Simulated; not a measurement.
# P2Zn2O4, a composed functional: a self-consistent calculation at fixed positions

Program: an electronic-structure code (development build), plane waves with its own PAW datasets. The cell is a known structure type with other elements put in, at an estimated volume. It was generated, and needn't be a real material.

## Input

Lengths are in Å, energies in eV and positions fractional. Keys for the starting density, mixing and convergence are left out.

```yaml
crystal:
  lattice:
    - [3.48839, 0.0, 0.0]
    - [1.744195, -7.13068, 0.0]
    - [0.0, 0.0, -4.411788]
  atoms:
    - { symbol: P, position: [0.0, 0.0, 0.0] }
    - { symbol: P, position: [0.0, 0.0, 0.5] }
    - { symbol: Zn, position: [0.325, 0.35, 0.75] }
    - { symbol: Zn, position: [0.675, 0.65, 0.25] }
    - { symbol: O, position: [0.706, 0.588, 0.75] }
    - { symbol: O, position: [0.294, 0.412, 0.25] }
    - { symbol: O, position: [0.925, 0.15, 0.75] }
    - { symbol: O, position: [0.075, 0.85, 0.25] }
kpoints:
  mp_grid: { grid: [3, 2, 3], shift: [0, 0, 0] }
magnetization:
  spin_polarized: false
scf:
  occupations: { method: gaussian, width: 0.2724 }
hamiltonian:
  pseudopotentials: { kind: paw }
  xc: { exchange: pbesol, correlation: pbesol, exx: { coeff: 0.287 } }
basis:
  ecutwfc: 420
```

## Result

The hybrid ran on the mesh above. Its free energy and density were then corrected to a 5×3×4 mesh, by adding the change that a PBEsol run showed between the two meshes.

- Free energy: -10317.1343 eV per cell, -1289.6418 eV per atom (its zero depends on the PAW datasets)
- Valence electrons: 58
- k-points at the start of the run: 8
- Spin: not polarised

Electrons near each atom are the smooth valence density's integral over a sphere (radii in Å: P 1.39, Zn 1.40, O 0.95). The spheres may overlap, only waves up to 11 Å⁻¹ are summed, and the values aren't ionic charges.

| Atom | Electrons |
|---|---|
| P 1 | 7.31 |
| P 2 | 7.31 |
| Zn 3 | 10.85 |
| Zn 4 | 10.85 |
| O 5 | 5.46 |
| O 6 | 5.46 |
| O 7 | 6.18 |
| O 8 | 6.18 |

Long-wave Fourier components of the smooth valence density, as its integral over the cell times exp(-iG·r), in electrons:

| h k l | d, Å | Re | Im |
|---|---|---|---|
| 0 1 0 | 7.131 | -8.23 | 0.00 |
| 0 1 1 | 3.752 | 17.3 | 0.00 |
| 0 1 -1 | 3.752 | -17.3 | 0.00 |
| 0 2 0 | 3.565 | 0.44 | 0.00 |
| 1 0 0 | 3.389 | 1.66 | 0.00 |
| 1 1 0 | 3.389 | 1.65 | 0.00 |
| 1 2 0 | 2.812 | 26.4 | 0.00 |
| 1 -1 0 | 2.812 | 26.4 | 0.00 |
| 1 0 1 | 2.687 | 2.42 | 0.00 |
| 1 0 -1 | 2.687 | -2.42 | 0.00 |
| 1 1 1 | 2.687 | -2.41 | 0.00 |
| 1 1 -1 | 2.687 | 2.41 | 0.00 |
| 0 3 0 | 2.377 | 9.47 | 0.00 |
| 1 2 1 | 2.372 | 4.65 | 0.00 |

This state isn't known to be the ground state.
